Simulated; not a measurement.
# NdB2Co2, PBE: a self-consistent calculation at fixed positions

Program: an electronic-structure code (development build), plane waves with its own PAW datasets. The cell is a known structure type with other elements put in, then strained and with its atoms displaced. It was generated, and needn't be a real material.

## Input

Lengths are in Å, energies in eV and positions fractional. Keys for the starting density, mixing and convergence are left out.

```yaml
crystal:
  lattice:
    - [0.025293, 3.613249, -0.014638]
    - [3.514721, 0.025293, 0.000236]
    - [1.769692, 1.838813, -4.772799]
  atoms:
    - { symbol: Nd, position: [0.017439, 0.985572, 0.997753] }
    - { symbol: B, position: [0.314234, 0.402061, 0.262377] }
    - { symbol: B, position: [0.592346, 0.669722, 0.745799] }
    - { symbol: Co, position: [0.773513, 0.273187, 0.482518] }
    - { symbol: Co, position: [0.185108, 0.78609, 0.544] }
kpoints:
  mp_grid: { grid: [5, 6, 4], shift: [0.0, 0.5, 0.0] }
magnetization:
  spin_polarized: false
scf:
  occupations: { method: fermi_dirac }
  lower_state_search: "off"
hamiltonian:
  pseudopotentials: { kind: paw }
  xc: pbe
basis:
  ecutwfc: 420
```

## Result

- Free energy: -17894.9542 eV per cell, -3578.9908 eV per atom (its zero depends on the PAW datasets)
- Energy extrapolated to zero smearing: -17894.7095 eV per cell
- Valence electrons: 54
- k-points at the start of the run: 60
- Spin: not polarised

Electrons near each atom are the smooth valence density's integral over a sphere (radii in Å: Nd 1.40, B 1.15, Co 1.39). The spheres may overlap, only waves up to 11 Å⁻¹ are summed, and the values aren't ionic charges.

| Atom | Electrons |
|---|---|
| Nd 1 | 11.75 |
| B 2 | 2.92 |
| B 3 | 2.90 |
| Co 4 | 17.34 |
| Co 5 | 17.31 |

Long-wave Fourier components of the smooth valence density, as its integral over the cell times exp(-iG·r), in electrons:

| h k l | d, Å | Re | Im |
|---|---|---|---|
| 0 0 1 | 4.766 | -19.4 | 2.60 |
| 1 0 1 | 3.388 | 2.95 | -1.51 |
| 1 0 0 | 3.369 | 12.8 | -0.52 |
| 0 1 0 | 3.298 | 6.29 | 0.98 |
| 0 1 1 | 3.297 | -0.83 | 3.02 |
| 1 1 1 | 2.537 | -15.5 | 3.28 |
| 1 -1 0 | 2.502 | -13.9 | -6.66 |
| 1 0 2 | 2.396 | 3.39 | 0.02 |
| 0 0 2 | 2.383 | 22.7 | -3.14 |
| 1 0 -1 | 2.376 | -3.97 | -2.21 |
| 0 1 -1 | 2.357 | 9.01 | -0.25 |
| 0 1 2 | 2.357 | 14.1 | -2.94 |
| 1 1 2 | 2.245 | 24.3 | -4.57 |
| 1 1 0 | 2.234 | 24.0 | -1.26 |

This state isn't known to be the ground state.
